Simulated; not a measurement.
# NiHo, a composed functional: a self-consistent calculation at fixed positions

Program: an electronic-structure code (development build), plane waves with its own PAW datasets. The cell is a known structure type with other elements put in, at an estimated volume. It was generated, and needn't be a real material.

## Input

Lengths are in Å, energies in eV and positions fractional. Keys for the starting density, mixing and convergence are left out.

```yaml
crystal:
  lattice:
    - [3.415595, 0.0, 0.0]
    - [0.0, 3.415595, 0.0]
    - [0.0, 0.0, 3.415595]
  atoms:
    - { symbol: Ni, position: [0.0, 0.0, 0.0] }
    - { symbol: Ho, position: [0.5, 0.5, 0.5] }
kpoints:
  mp_grid: { grid: [5, 5, 5], shift: [0.0, 0.0, 0.0] }
magnetization:
  spin_polarized: false
scf:
  occupations: { method: cold, width: 0.196 }
  lower_state_search: "off"
hamiltonian:
  pseudopotentials: { kind: paw }
  xc: { exchange: { rpbe: 0.23, rpw86: 0.77 }, correlation: pbesol }
basis:
  ecutwfc: 420
```

## Result

- Free energy: -17251.0776 eV per cell, -8625.5388 eV per atom (its zero depends on the PAW datasets)
- Energy extrapolated to zero smearing: -17251.0616 eV per cell
- Valence electrons: 39
- k-points at the start of the run: 10
- Spin: not polarised

Electrons near each atom are the smooth valence density's integral over a sphere (radii in Å: Ni 1.38, Ho 1.40). The spheres may overlap, only waves up to 11 Å⁻¹ are summed, and the values aren't ionic charges.

| Atom | Electrons |
|---|---|
| Ni 1 | 17.45 |
| Ho 2 | 18.96 |

Long-wave Fourier components of the smooth valence density, as the integral over the cell of the density times exp(-iG·r), in electrons:

| h k l | d, Å | Re | Im |
|---|---|---|---|
| 0 0 1 | 3.416 | -0.25 | 0.00 |
| 0 1 0 | 3.416 | -0.25 | 0.00 |
| 1 0 0 | 3.416 | -0.25 | 0.00 |
| 0 1 1 | 2.415 | 23.5 | 0.00 |
| 0 1 -1 | 2.415 | 23.5 | 0.00 |
| 1 0 1 | 2.415 | 23.5 | 0.00 |
| 1 0 -1 | 2.415 | 23.5 | 0.00 |
| 1 1 0 | 2.415 | 23.5 | 0.00 |
| 1 -1 0 | 2.415 | 23.5 | 0.00 |
| 1 1 1 | 1.972 | 1.04 | 0.00 |
| 1 1 -1 | 1.972 | 1.04 | 0.00 |
| 1 -1 1 | 1.972 | 1.04 | 0.00 |
| 1 -1 -1 | 1.972 | 1.04 | 0.00 |
| 0 0 2 | 1.708 | 16.6 | 0.00 |

A later search on this cell and these settings reached a state 24 meV per atom lower, so the state above isn't the ground state. Spin polarisation was switched off, and a magnetic state may lie much lower.
